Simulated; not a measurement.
# Er2Ni4, PBE: a self-consistent calculation at fixed positions

Program: an electronic-structure code (development build), plane waves with its own PAW datasets. The cell is a known structure type with other elements put in, at an estimated volume. It was generated, and needn't be a real material.

## Input

Lengths are in Å, energies in eV and positions fractional. Keys for the starting density, mixing and convergence are left out.

```yaml
crystal:
  lattice:
    - [0.0, 3.543992, 3.543992]
    - [3.543992, 0.0, 3.543992]
    - [3.543992, 3.543992, 0.0]
  atoms:
    - { symbol: Er, position: [0.0, 0.0, 0.0] }
    - { symbol: Er, position: [0.25, 0.25, 0.25] }
    - { symbol: Ni, position: [0.625, 0.625, 0.625] }
    - { symbol: Ni, position: [0.125, 0.625, 0.625] }
    - { symbol: Ni, position: [0.625, 0.625, 0.125] }
    - { symbol: Ni, position: [0.625, 0.125, 0.625] }
kpoints:
  mp_grid: { grid: [5, 5, 5], shift: [0.0, 0.0, 0.0] }
magnetization:
  spin_polarized: false
scf:
  occupations: { method: gaussian, width: 0.0261 }
  lower_state_search: "off"
hamiltonian:
  pseudopotentials: { kind: paw }
  xc: pbe
basis:
  ecutwfc: 420
```

## Result

- Free energy: -47532.4985 eV per cell, -7922.0831 eV per atom (its zero depends on the PAW datasets)
- Energy extrapolated to zero smearing: -47532.4790 eV per cell
- Valence electrons: 116
- k-points at the start of the run: 10
- Spin: not polarised

Electrons near each atom are the smooth valence density's integral over a sphere (radii in Å: Er 1.40, Ni 1.38). The spheres may overlap, only waves up to 11 Å⁻¹ are summed, and the values aren't ionic charges.

| Atom | Electrons |
|---|---|
| Er 1 | 20.09 |
| Er 2 | 20.09 |
| Ni 3 | 17.78 |
| Ni 4 | 17.78 |
| Ni 5 | 17.78 |
| Ni 6 | 17.78 |

Long-wave Fourier components of the smooth valence density, as its integral over the cell times exp(-iG·r), in electrons:

| h k l | d, Å | Re | Im |
|---|---|---|---|
| 0 1 0 | 4.092 | -4.55 | 4.55 |
| 1 0 0 | 4.092 | -4.55 | 4.55 |
| 1 1 1 | 4.092 | -4.55 | -4.55 |
| 0 0 1 | 4.092 | -4.55 | 4.55 |
| 1 2 1 | 2.506 | 25.4 | 0.00 |
| 1 -1 0 | 2.506 | 25.4 | 0.00 |
| 2 1 1 | 2.506 | 25.4 | 0.00 |
| 0 1 -1 | 2.506 | 25.4 | 0.00 |
| 1 0 -1 | 2.506 | 25.4 | 0.00 |
| 1 1 2 | 2.506 | 25.4 | 0.00 |
| 0 2 1 | 2.137 | 26.6 | 26.6 |
| 1 1 -1 | 2.137 | 26.6 | -26.6 |
| 1 2 0 | 2.137 | 26.6 | 26.6 |
| 1 -1 1 | 2.137 | 26.6 | -26.6 |

This state isn't known to be the ground state.
